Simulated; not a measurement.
# Dy2Te2, PBE: a self-consistent calculation at fixed positions

Program: an electronic-structure code (development build), plane waves with its own PAW datasets. The cell is strained, with displaced atoms. It was generated, and needn't be a real material.

## Input

Lengths are in Å, energies in eV and positions fractional. Keys for the starting density, mixing and convergence are left out.

```yaml
crystal:
  lattice:
    - [-3.01296, -0.012111, 3.024835]
    - [3.029754, -0.00183, 3.041629]
    - [0.010281, 6.111067, -0.013941]
  atoms:
    - { symbol: Dy, position: [0.975906, 0.998669, 0.036318] }
    - { symbol: Dy, position: [0.491989, 0.480245, 0.513986] }
    - { symbol: Te, position: [0.05738, 0.008003, 0.524726] }
    - { symbol: Te, position: [0.501843, 0.488822, 0.99922] }
kpoints:
  mp_grid: { grid: [4, 4, 3], shift: [0.0, 0.0, 0.5] }
magnetization:
  spin_polarized: false
scf:
  occupations: { method: fermi_dirac }
  lower_state_search: "off"
hamiltonian:
  pseudopotentials: { kind: paw }
  xc: pbe
basis:
  ecutwfc: 420
```

## Result

- Free energy: -35169.4226 eV per cell, -8792.3556 eV per atom (its zero depends on the PAW datasets)
- Energy extrapolated to zero smearing: -35168.6519 eV per cell
- Valence electrons: 72
- k-points at the start of the run: 26
- Spin: not polarised

Electrons near each atom are the smooth valence density's integral over a sphere (radii in Å: Dy 1.40, Te 1.40). The spheres may overlap, only waves up to 11 Å⁻¹ are summed, and the values aren't ionic charges.

| Atom | Electrons |
|---|---|
| Dy 1 | 17.97 |
| Dy 2 | 18.02 |
| Te 3 | 14.37 |
| Te 4 | 14.35 |

Long-wave Fourier components of the smooth valence density, as its integral over the cell times exp(-iG·r), in electrons:

| h k l | d, Å | Re | Im |
|---|---|---|---|
| 0 0 1 | 6.111 | -0.22 | -0.21 |
| 0 1 0 | 4.293 | 0.12 | -3.27 |
| 1 0 0 | 4.269 | -0.94 | -2.58 |
| 0 1 -1 | 3.514 | 6.04 | 4.44 |
| 0 1 1 | 3.511 | 6.57 | -1.17 |
| 1 0 -1 | 3.509 | 5.76 | 9.55 |
| 1 0 1 | 3.491 | 8.00 | 3.76 |
| 0 0 2 | 3.055 | 42.9 | -10.8 |
| 1 1 0 | 3.033 | 43.4 | 1.02 |
| 1 -1 0 | 3.021 | 43.8 | -2.79 |
| 1 1 -1 | 2.722 | -0.19 | 4.04 |
| 1 -1 -1 | 2.712 | -0.74 | 4.69 |
| 1 1 1 | 2.712 | 1.34 | 3.29 |
| 1 -1 1 | 2.705 | 0.97 | 4.06 |

This state isn't known to be the ground state.
